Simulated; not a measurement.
# HBe, HSE06: a self-consistent calculation at fixed positions

Program: an electronic-structure code (development build), plane waves with its own PAW datasets. The system is an isolated atom, molecule or cluster in a periodic box.

## Input

Lengths are in Å, energies in eV and positions fractional. Keys for the starting density, mixing and convergence are left out.

```yaml
crystal:
  lattice:
    - [8.438011, 0.0, 0.0]
    - [0.0, 7.466829, 0.0]
    - [0.0, 0.0, 8.900278]
  atoms:
    - { symbol: H, position: [0.472636857, 0.496071494, 0.437907545], spin: 0.5 }
    - { symbol: Be, position: [0.527363143, 0.503928506, 0.562092455], spin: 0.5 }
kpoints:
  mp_grid: { grid: [1, 1, 1], shift: [0, 0, 0] }
magnetization:
  spin_polarized: true
scf:
  occupations: { method: fermi_dirac }
hamiltonian:
  pseudopotentials: { kind: paw }
  xc: hse06
basis:
  ecutwfc: 420
```

## Result

- Free energy: -105.0416 eV per cell, -52.5208 eV per atom (its zero depends on the PAW datasets)
- Valence electrons: 3
- k-points at the start of the run: 1
- Spin: collinear
- Total spin moment of the cell: about 1.0 μB

Electrons near each atom are the smooth valence density's integral over a sphere (radii in Å: H 0.66, Be 1.31). The spheres may overlap, only waves up to 11 Å⁻¹ are summed, and the values aren't ionic charges. The spin moments are the program's own, from other spheres that don't overlap.

| Atom | Electrons | Spin moment, μB |
|---|---|---|
| H 1 | 0.78 | 0.04 |
| Be 2 | 1.62 | 0.04 |

Long-wave Fourier components of the smooth valence density, as its integral over the cell times exp(-iG·r), in electrons:

| h k l | d, Å | Re | Im |
|---|---|---|---|
| 0 0 1 | 8.900 | -2.36 | 0.23 |
| 1 0 0 | 8.438 | -2.60 | 0.11 |
| 0 1 0 | 7.467 | -2.57 | 0.01 |
| 1 0 1 | 6.123 | 1.84 | -0.14 |
| 1 0 -1 | 6.123 | 2.32 | 0.10 |
| 0 1 1 | 5.720 | 2.03 | -0.12 |
| 0 1 -1 | 5.720 | 2.09 | 0.12 |
| 1 1 0 | 5.592 | 2.24 | -0.07 |
| 1 -1 0 | 5.592 | 2.27 | -0.06 |
| 1 1 1 | 4.735 | -1.59 | 0.03 |
| 1 1 -1 | 4.735 | -2.04 | -0.04 |
| 1 -1 1 | 4.735 | -1.67 | 0.04 |
| 1 -1 -1 | 4.735 | -2.01 | -0.05 |
| 0 0 2 | 4.450 | 1.21 | 0.09 |

This state isn't known to be the ground state.
